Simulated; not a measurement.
# NaScO2, a composed functional: a self-consistent calculation at fixed positions

Program: an electronic-structure code (development build), plane waves with its own PAW datasets. The cell is strained, with displaced atoms. It was generated, and needn't be a real material.

## Input

Lengths are in Å, energies in eV and positions fractional. Keys for the starting density, mixing and convergence are left out.

```yaml
crystal:
  lattice:
    - [3.120072, 0.02925, -0.004723]
    - [-1.534705, 2.728315, 0.031067]
    - [-0.024978, -1.771845, 5.391815]
  atoms:
    - { symbol: Na, position: [0.512463, 0.966714, 0.494162] }
    - { symbol: Sc, position: [0.987748, 0.990722, 0.006047] }
    - { symbol: O, position: [0.243401, 0.498123, 0.780814] }
    - { symbol: O, position: [0.758776, 0.475254, 0.210318] }
kpoints:
  mp_grid: { grid: [7, 7, 4], shift: [0.5, 0.0, 0.5] }
magnetization:
  spin_polarized: false
scf:
  occupations: { method: gaussian, width: 0.0359 }
  lower_state_search: "off"
hamiltonian:
  pseudopotentials: { kind: paw }
  xc: { exchange: b88, correlation: vwn5 }
basis:
  ecutwfc: 420
```

## Result

- Free energy: -4823.1420 eV per cell, -1205.7855 eV per atom (its zero depends on the PAW datasets)
- Energy extrapolated to zero smearing: -4823.1420 eV per cell
- Valence electrons: 32
- k-points at the start of the run: 98
- Spin: not polarised

Electrons near each atom are the smooth valence density's integral over a sphere (radii in Å: Na 1.40, Sc 1.40, O 0.95). The spheres may overlap, only waves up to 11 Å⁻¹ are summed, and the values aren't ionic charges.

| Atom | Electrons |
|---|---|
| Na 1 | 8.51 |
| Sc 2 | 10.00 |
| O 3 | 5.74 |
| O 4 | 5.78 |

Long-wave Fourier components of the smooth valence density, as the integral over the cell of the density times exp(-iG·r), in electrons:

| h k l | d, Å | Re | Im |
|---|---|---|---|
| 0 0 1 | 5.410 | 3.38 | -0.52 |
| 0 0 2 | 2.705 | 4.44 | -0.41 |
| 1 0 0 | 2.699 | -0.20 | 0.95 |
| 0 1 -1 | 2.695 | -1.85 | -0.62 |
| 1 -1 0 | 2.660 | -1.43 | 1.99 |
| 0 1 0 | 2.615 | 3.46 | 0.94 |
| 1 0 -1 | 2.585 | 3.78 | 0.20 |
| 1 -1 1 | 2.543 | 3.41 | -1.14 |
| 1 0 1 | 2.275 | 17.9 | 0.09 |
| 1 -1 -1 | 2.256 | 17.0 | -2.38 |
| 0 1 -2 | 2.250 | 17.2 | 1.61 |
| 0 1 1 | 2.117 | -2.89 | -1.47 |
| 1 0 -2 | 2.083 | -4.22 | 1.68 |
| 1 -1 2 | 2.058 | -3.11 | 1.00 |

This state isn't known to be the ground state.
